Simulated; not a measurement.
# C2Cl6F6Si2, PBEsol: a self-consistent calculation at fixed positions

Program: an electronic-structure code (development build), plane waves with its own PAW datasets. The cell is strained, with displaced atoms. It was generated, and needn't be a real material.

## Input

Lengths are in Å, energies in eV and positions fractional. Keys for the starting density, mixing and convergence are left out.

```yaml
crystal:
  lattice:
    - [6.093689, 4.904371, 0.041646]
    - [5.964999, -4.744672, 0.154899]
    - [0.201034, 0.079128, -6.332073]
  atoms:
    - { symbol: C, position: [0.355033, 0.361244, 0.235722] }
    - { symbol: C, position: [0.651055, 0.630162, 0.744221] }
    - { symbol: Cl, position: [0.320635, 0.946458, 0.193814] }
    - { symbol: Cl, position: [0.063851, 0.694404, 0.804744] }
    - { symbol: Cl, position: [0.710135, 0.060498, 0.8089] }
    - { symbol: Cl, position: [0.949524, 0.291612, 0.195984] }
    - { symbol: F, position: [0.38111, 0.360608, 0.034392] }
    - { symbol: F, position: [0.616361, 0.631743, 0.979751] }
    - { symbol: Cl, position: [0.164578, 0.184271, 0.638894] }
    - { symbol: Cl, position: [0.824017, 0.832551, 0.347155] }
    - { symbol: Si, position: [0.197183, 0.183589, 0.310652] }
    - { symbol: Si, position: [0.812895, 0.797333, 0.671845] }
    - { symbol: F, position: [0.523894, 0.296344, 0.325732] }
    - { symbol: F, position: [0.697505, 0.488913, 0.695784] }
    - { symbol: F, position: [0.515882, 0.69558, 0.670374] }
    - { symbol: F, position: [0.28325, 0.535676, 0.314941] }
kpoints:
  mp_grid: { grid: [3, 3, 3], shift: [0.5, 0.5, 0.5] }
magnetization:
  spin_polarized: false
scf:
  occupations: { method: fermi_dirac }
  lower_state_search: "off"
hamiltonian:
  pseudopotentials: { kind: paw }
  xc: pbesol
basis:
  ecutwfc: 420
```

## Result

- Free energy: -12906.3547 eV per cell, -806.6472 eV per atom (its zero depends on the PAW datasets)
- Energy extrapolated to zero smearing: -12906.3547 eV per cell
- Valence electrons: 100
- k-points at the start of the run: 14
- Spin: not polarised

Electrons near each atom are the smooth valence density's integral over a sphere (radii in Å: C 1.06, Cl 1.28, F 0.96, Si 1.40). The spheres may overlap, only waves up to 11 Å⁻¹ are summed, and the values aren't ionic charges.

| Atom | Electrons |
|---|---|
| C 1 | 5.22 |
| C 2 | 7.40 |
| Cl 3 | 6.29 |
| Cl 4 | 6.20 |
| Cl 5 | 6.20 |
| Cl 6 | 6.23 |
| F 7 | 6.90 |
| F 8 | 6.73 |
| Cl 9 | 6.24 |
| Cl 10 | 6.23 |
| Si 11 | 4.18 |
| Si 12 | 3.87 |
| F 13 | 6.75 |
| F 14 | 7.21 |
| F 15 | 7.09 |
| F 16 | 6.76 |

Long-wave Fourier components of the smooth valence density, as its integral over the cell times exp(-iG·r), in electrons:

| h k l | d, Å | Re | Im |
|---|---|---|---|
| 1 0 0 | 7.628 | -15.3 | 1.53 |
| 0 1 0 | 7.437 | -15.1 | -0.01 |
| 0 0 1 | 6.333 | 0.74 | -1.04 |
| 1 1 0 | 6.028 | -2.00 | -0.46 |
| 1 0 1 | 4.943 | -23.5 | 0.49 |
| 0 1 -1 | 4.845 | 14.3 | 0.88 |
| 1 -1 0 | 4.822 | 25.1 | 0.86 |
| 1 0 -1 | 4.806 | 15.4 | -1.16 |
| 0 1 1 | 4.799 | -20.3 | -2.14 |
| 1 1 1 | 4.399 | 14.6 | 0.36 |
| 1 1 -1 | 4.334 | -12.8 | 0.24 |
| 1 -1 1 | 3.882 | 0.01 | 1.54 |
| 2 0 0 | 3.814 | -6.28 | -3.67 |
| 1 -1 -1 | 3.793 | -2.06 | -2.60 |

This state isn't known to be the ground state.
